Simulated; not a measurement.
# Hf2AlAgCl6, PBE: a self-consistent calculation at fixed positions

Program: an electronic-structure code (development build), plane waves with its own PAW datasets. The cell is a known structure type with other elements put in, at an estimated volume. It was generated, and needn't be a real material.

## Input

Lengths are in Å, energies in eV and positions fractional. Keys for the starting density, mixing and convergence are left out.

```yaml
crystal:
  lattice:
    - [0.0, 4.815705, 4.815705]
    - [4.815705, 0.0, 4.815705]
    - [4.815705, 4.815705, 0.0]
  atoms:
    - { symbol: Hf, position: [0.25, 0.25, 0.25] }
    - { symbol: Hf, position: [0.75, 0.75, 0.75] }
    - { symbol: Al, position: [0.0, 0.0, 0.0] }
    - { symbol: Ag, position: [0.5, 0.5, 0.5] }
    - { symbol: Cl, position: [0.76021, 0.23979, 0.23979] }
    - { symbol: Cl, position: [0.23979, 0.76021, 0.23979] }
    - { symbol: Cl, position: [0.23979, 0.76021, 0.76021] }
    - { symbol: Cl, position: [0.76021, 0.23979, 0.76021] }
    - { symbol: Cl, position: [0.23979, 0.23979, 0.76021] }
    - { symbol: Cl, position: [0.76021, 0.76021, 0.23979] }
kpoints:
  mp_grid: { grid: [3, 3, 3], shift: [0.0, 0.0, 0.0] }
magnetization:
  spin_polarized: false
scf:
  occupations: { method: fermi_dirac }
  lower_state_search: "off"
hamiltonian:
  pseudopotentials: { kind: paw }
  xc: pbe
basis:
  ecutwfc: 420
```

## Result

- Free energy: -46047.4810 eV per cell, -4604.7481 eV per atom (its zero depends on the PAW datasets)
- Energy extrapolated to zero smearing: -46047.3152 eV per cell
- Valence electrons: 116
- k-points at the start of the run: 4
- Spin: not polarised

Electrons near each atom are the smooth valence density's integral over a sphere (radii in Å: Hf 1.40, Al 1.40, Ag 1.40, Cl 1.28). The spheres may overlap, only waves up to 11 Å⁻¹ are summed, and the values aren't ionic charges.

| Atom | Electrons |
|---|---|
| Hf 1 | 23.51 |
| Hf 2 | 23.51 |
| Al 3 | 2.52 |
| Ag 4 | 18.17 |
| Cl 5 | 6.27 |
| Cl 6 | 6.27 |
| Cl 7 | 6.27 |
| Cl 8 | 6.27 |
| Cl 9 | 6.27 |
| Cl 10 | 6.27 |

Long-wave Fourier components of the smooth valence density, as its integral over the cell times exp(-iG·r), in electrons:

| h k l | d, Å | Re | Im |
|---|---|---|---|
| 0 0 1 | 5.561 | -12.7 | 0.00 |
| 0 1 0 | 5.561 | -12.7 | 0.00 |
| 1 0 0 | 5.561 | -12.7 | 0.00 |
| 1 1 1 | 5.561 | -12.7 | 0.00 |
| 0 1 1 | 4.816 | -15.0 | 0.00 |
| 1 0 1 | 4.816 | -15.0 | 0.00 |
| 1 1 0 | 4.816 | -15.0 | 0.00 |
| 0 1 -1 | 3.405 | 43.5 | 0.00 |
| 1 0 -1 | 3.405 | 43.5 | 0.00 |
| 1 1 2 | 3.405 | 43.5 | 0.00 |
| 1 -1 0 | 3.405 | 43.5 | 0.00 |
| 1 2 1 | 3.405 | 43.5 | 0.00 |
| 2 1 1 | 3.405 | 43.5 | 0.00 |
| 0 1 2 | 2.904 | -12.5 | 0.00 |

This state isn't known to be the ground state.
